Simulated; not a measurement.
# PdSnHf, PBE0: a self-consistent calculation at fixed positions

Program: an electronic-structure code (development build), plane waves with its own PAW datasets. The cell is a known structure type with other elements put in, at an estimated volume. It was generated, and needn't be a real material.

## Input

Lengths are in Å, energies in eV and positions fractional. Keys for the starting density, mixing and convergence are left out.

```yaml
crystal:
  lattice:
    - [0.0, 3.137797, 3.137797]
    - [3.137797, 0.0, 3.137797]
    - [3.137797, 3.137797, 0.0]
  atoms:
    - { symbol: Pd, position: [0.5, 0.5, 0.5] }
    - { symbol: Sn, position: [0.0, 0.0, 0.0] }
    - { symbol: Hf, position: [0.25, 0.25, 0.25] }
kpoints:
  mp_grid: { grid: [3, 3, 3], shift: [0, 0, 0] }
magnetization:
  spin_polarized: false
scf:
  occupations: { method: fermi_dirac, width: 0.0108 }
hamiltonian:
  pseudopotentials: { kind: paw }
  xc: pbe0
basis:
  ecutwfc: 420
```

## Result

The hybrid ran on the mesh above. Its free energy and density were then corrected to a 5×5×5 mesh, by adding the change that a PBE run showed between the two meshes.

- Free energy: -28721.4293 eV per cell, -9573.8098 eV per atom (its zero depends on the PAW datasets)
- Valence electrons: 58
- k-points at the start of the run: 4
- Spin: not polarised

Electrons near each atom are the smooth valence density's integral over a sphere (radii in Å: Pd 1.40, Sn 1.40, Hf 1.40). The spheres may overlap, only waves up to 11 Å⁻¹ are summed, and the values aren't ionic charges.

| Atom | Electrons |
|---|---|
| Pd 1 | 17.47 |
| Sn 2 | 12.59 |
| Hf 3 | 24.18 |

Long-wave Fourier components of the smooth valence density, as its integral over the cell times exp(-iG·r), in electrons:

| h k l | d, Å | Re | Im |
|---|---|---|---|
| 0 0 1 | 3.623 | -3.82 | -19.3 |
| 0 1 0 | 3.623 | -3.82 | -19.3 |
| 1 0 0 | 3.623 | -3.82 | -19.3 |
| 1 1 1 | 3.623 | -3.82 | 19.3 |
| 0 1 1 | 3.138 | 2.70 | 0.00 |
| 1 0 1 | 3.138 | 2.70 | 0.00 |
| 1 1 0 | 3.138 | 2.70 | 0.00 |
| 0 1 -1 | 2.219 | 28.1 | 0.00 |
| 1 0 -1 | 2.219 | 28.1 | 0.00 |
| 1 1 2 | 2.219 | 28.1 | 0.00 |
| 1 2 1 | 2.219 | 28.1 | 0.00 |
| 1 -1 0 | 2.219 | 28.1 | 0.00 |
| 2 1 1 | 2.219 | 28.1 | 0.00 |
| 0 1 2 | 1.892 | -1.96 | 11.3 |

This state isn't known to be the ground state.
